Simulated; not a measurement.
# In10Ti4, a composed functional: a self-consistent calculation at fixed positions

Program: an electronic-structure code (development build), plane waves with its own PAW datasets. The cell matches entry 7222709 of the Crystallography Open Database, at 0.978 times its volume per atom.

## Input

Lengths are in Å, energies in eV and positions fractional. Keys for the starting density, mixing and convergence are left out.

```yaml
crystal:
  lattice:
    - [9.93108369, 0.0, 0.0]
    - [0.0, 9.93108369, 0.0]
    - [0.0, 0.0, 2.97599936]
  atoms:
    - { symbol: In, position: [0.0, 0.5, 0.0] }
    - { symbol: In, position: [0.5, 0.0, 0.0] }
    - { symbol: Ti, position: [0.17917, 0.67917, 0.5] }
    - { symbol: Ti, position: [0.32083, 0.17917, 0.5] }
    - { symbol: Ti, position: [0.82083, 0.32083, 0.5] }
    - { symbol: Ti, position: [0.67917, 0.82083, 0.5] }
    - { symbol: In, position: [0.06336, 0.20674, 0.0] }
    - { symbol: In, position: [0.79326, 0.06336, 0.0] }
    - { symbol: In, position: [0.93664, 0.79326, 0.0] }
    - { symbol: In, position: [0.20674, 0.93664, 0.0] }
    - { symbol: In, position: [0.56336, 0.29326, 0.0] }
    - { symbol: In, position: [0.29326, 0.43664, 0.0] }
    - { symbol: In, position: [0.43664, 0.70674, 0.0] }
    - { symbol: In, position: [0.70674, 0.56336, 0.0] }
kpoints:
  mp_grid: { grid: [2, 2, 6], shift: [0.5, 0.5, 0.5] }
magnetization:
  spin_polarized: false
scf:
  occupations: { method: fermi_dirac, width: 0.0158 }
  lower_state_search: "off"
hamiltonian:
  pseudopotentials: { kind: paw }
  xc:
    exchange: { pbe: { weight: 1.0, kappa: 0.513, mu: 0.2531 } }
    correlation: pbe
basis:
  ecutwfc: 420
```

## Result

- Free energy: -66155.6180 eV per cell, -4725.4013 eV per atom (its zero depends on the PAW datasets)
- Energy extrapolated to zero smearing: -66155.6177 eV per cell
- Valence electrons: 178
- k-points at the start of the run: 3
- Spin: not polarised

Electrons near each atom are the smooth valence density's integral over a sphere (radii in Å: In 1.40, Ti 1.40). The spheres may overlap, only waves up to 11 Å⁻¹ are summed, and the values aren't ionic charges.

| Atom | Electrons |
|---|---|
| In 1 | 11.68 |
| In 2 | 11.68 |
| Ti 3 | 10.83 |
| Ti 4 | 10.83 |
| Ti 5 | 10.83 |
| Ti 6 | 10.83 |
| In 7 | 11.59 |
| In 8 | 11.59 |
| In 9 | 11.59 |
| In 10 | 11.59 |
| In 11 | 11.59 |
| In 12 | 11.59 |
| In 13 | 11.59 |
| In 14 | 11.59 |

Long-wave Fourier components of the smooth valence density, as its integral over the cell times exp(-iG·r), in electrons:

| h k l | d, Å | Re | Im |
|---|---|---|---|
| 1 1 0 | 7.022 | -8.27 | 0.00 |
| 1 -1 0 | 7.022 | -8.27 | 0.00 |
| 0 2 0 | 4.965 | -10.4 | 0.00 |
| 2 0 0 | 4.965 | -10.4 | 0.00 |
| 1 2 0 | 4.441 | -6.94 | 0.00 |
| 1 -2 0 | 4.441 | 6.94 | 0.00 |
| 2 1 0 | 4.441 | 6.94 | 0.00 |
| 2 -1 0 | 4.441 | -6.94 | 0.00 |
| 2 2 0 | 3.511 | -10.9 | 0.00 |
| 2 -2 0 | 3.511 | -10.9 | 0.00 |
| 1 3 0 | 3.140 | -21.1 | 0.00 |
| 1 -3 0 | 3.140 | -21.1 | 0.00 |
| 3 1 0 | 3.140 | -21.1 | 0.00 |
| 3 -1 0 | 3.140 | -21.1 | 0.00 |

This state isn't known to be the ground state.
